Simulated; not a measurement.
# Rh3BGd, PBE0: a self-consistent calculation at fixed positions

Program: an electronic-structure code (development build), plane waves with its own PAW datasets. The cell matches entry 1511167 of the Crystallography Open Database, at 0.973 times its volume per atom.

## Input

Lengths are in Å, energies in eV and positions fractional. Keys for the starting density, mixing and convergence are left out.

```yaml
crystal:
  lattice:
    - [4.145363, 0.0, 0.0]
    - [0.0, 4.145363, 0.0]
    - [0.0, 0.0, 4.145363]
  atoms:
    - { symbol: Rh, position: [0.0, 0.5, 0.5] }
    - { symbol: Rh, position: [0.5, 0.0, 0.5] }
    - { symbol: Rh, position: [0.5, 0.5, 0.0] }
    - { symbol: B, position: [0.5, 0.5, 0.5] }
    - { symbol: Gd, position: [0.0, 0.0, 0.0] }
kpoints:
  mp_grid: { grid: [3, 3, 3], shift: [0, 0, 0] }
magnetization:
  spin_polarized: false
scf:
  occupations: { method: fermi_dirac }
hamiltonian:
  pseudopotentials: { kind: paw }
  xc: pbe0
basis:
  ecutwfc: 420
```

## Result

The hybrid ran on the mesh above. Its free energy and density were then corrected to a 4×4×4 mesh, by adding the change that a PBE run showed between the two meshes.

- Free energy: -28695.6743 eV per cell, -5739.1349 eV per atom (its zero depends on the PAW datasets)
- Valence electrons: 72
- Spin: not polarised

Electrons near each atom are the smooth valence density's integral over a sphere (radii in Å: Rh 1.40, B 1.15, Gd 1.40). The spheres may overlap, only waves up to 11 Å⁻¹ are summed, and the values aren't ionic charges.

| Atom | Electrons |
|---|---|
| Rh 1 | 16.57 |
| Rh 2 | 16.57 |
| Rh 3 | 16.57 |
| B 4 | 3.50 |
| Gd 5 | 15.96 |

Long-wave Fourier components of the smooth valence density, as its integral over the cell times exp(-iG·r), in electrons:

| h k l | d, Å | Re | Im |
|---|---|---|---|
| 0 0 1 | 4.145 | -2.02 | 0.00 |
| 0 1 0 | 4.145 | -2.01 | 0.00 |
| 1 0 0 | 4.145 | -2.02 | 0.00 |
| 0 1 1 | 2.931 | 1.03 | 0.00 |
| 0 1 -1 | 2.931 | 1.03 | 0.00 |
| 1 0 1 | 2.931 | 1.05 | 0.00 |
| 1 0 -1 | 2.931 | 1.01 | 0.00 |
| 1 1 0 | 2.931 | 1.03 | 0.00 |
| 1 -1 0 | 2.931 | 1.03 | 0.00 |
| 1 1 1 | 2.393 | 33.0 | 0.00 |
| 1 1 -1 | 2.393 | 33.0 | 0.00 |
| 1 -1 1 | 2.393 | 33.0 | 0.00 |
| 1 -1 -1 | 2.393 | 33.0 | 0.00 |
| 0 0 2 | 2.073 | 28.5 | 0.00 |

A later search on this cell and these settings reached a lower state, so the state above isn't the ground state.
